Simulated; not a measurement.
# IO3, r2SCANh: a self-consistent calculation at fixed positions

Program: an electronic-structure code (development build), plane waves with its own PAW datasets. The system is an isolated atom, molecule or cluster in a periodic box.

## Input

Lengths are in Å, energies in eV and positions fractional. Keys for the starting density, mixing and convergence are left out.

```yaml
crystal:
  lattice:
    - [14.389027, 0.0, 0.0]
    - [0.0, 12.740548, 0.0]
    - [0.0, 0.0, 14.340709]
  atoms:
    - { symbol: I, position: [0.480800571, 0.488013522, 0.519177063] }
    - { symbol: O, position: [0.442731436, 0.451630404, 0.401236721] }
    - { symbol: O, position: [0.600110619, 0.466291228, 0.55464897] }
    - { symbol: O, position: [0.399889381, 0.548369596, 0.598763279] }
kpoints:
  mp_grid: { grid: [1, 1, 1], shift: [0, 0, 0] }
magnetization:
  spin_polarized: false
scf:
  occupations: { method: fermi_dirac }
hamiltonian:
  pseudopotentials: { kind: paw }
  xc: r2scanh
basis:
  ecutwfc: 500
```

## Result

- Free energy: -9221.9611 eV per cell, -2305.4903 eV per atom (its zero depends on the PAW datasets)
- Valence electrons: 35
- k-points at the start of the run: 1
- Spin: not polarised

Electrons near each atom are the smooth valence density's integral over a sphere (radii in Å: I 1.40, O 0.95). The spheres may overlap, only waves up to 11 Å⁻¹ are summed, and the values aren't ionic charges.

| Atom | Electrons |
|---|---|
| I 1 | 15.95 |
| O 2 | 5.57 |
| O 3 | 5.60 |
| O 4 | 5.61 |

Long-wave Fourier components of the smooth valence density, as its integral over the cell times exp(-iG·r), in electrons:

| h k l | d, Å | Re | Im |
|---|---|---|---|
| 1 0 0 | 14.389 | -31.4 | -4.07 |
| 0 0 1 | 14.341 | -31.5 | 3.96 |
| 0 1 0 | 12.741 | -33.4 | -2.48 |
| 1 0 1 | 10.158 | 28.2 | 0.09 |
| 1 0 -1 | 10.158 | 28.5 | 6.14 |
| 1 1 0 | 9.539 | 31.0 | 6.18 |
| 1 -1 0 | 9.539 | 28.9 | 1.37 |
| 0 1 1 | 9.525 | 28.5 | -1.47 |
| 0 1 -1 | 9.525 | 31.6 | 6.16 |
| 1 1 1 | 7.942 | -26.5 | -1.00 |
| 1 1 -1 | 7.942 | -29.5 | -9.28 |
| 1 -1 1 | 7.942 | -27.3 | 1.08 |
| 1 -1 -1 | 7.942 | -24.9 | -2.36 |
| 2 0 0 | 7.194 | 22.1 | 7.36 |

This state isn't known to be the ground state.
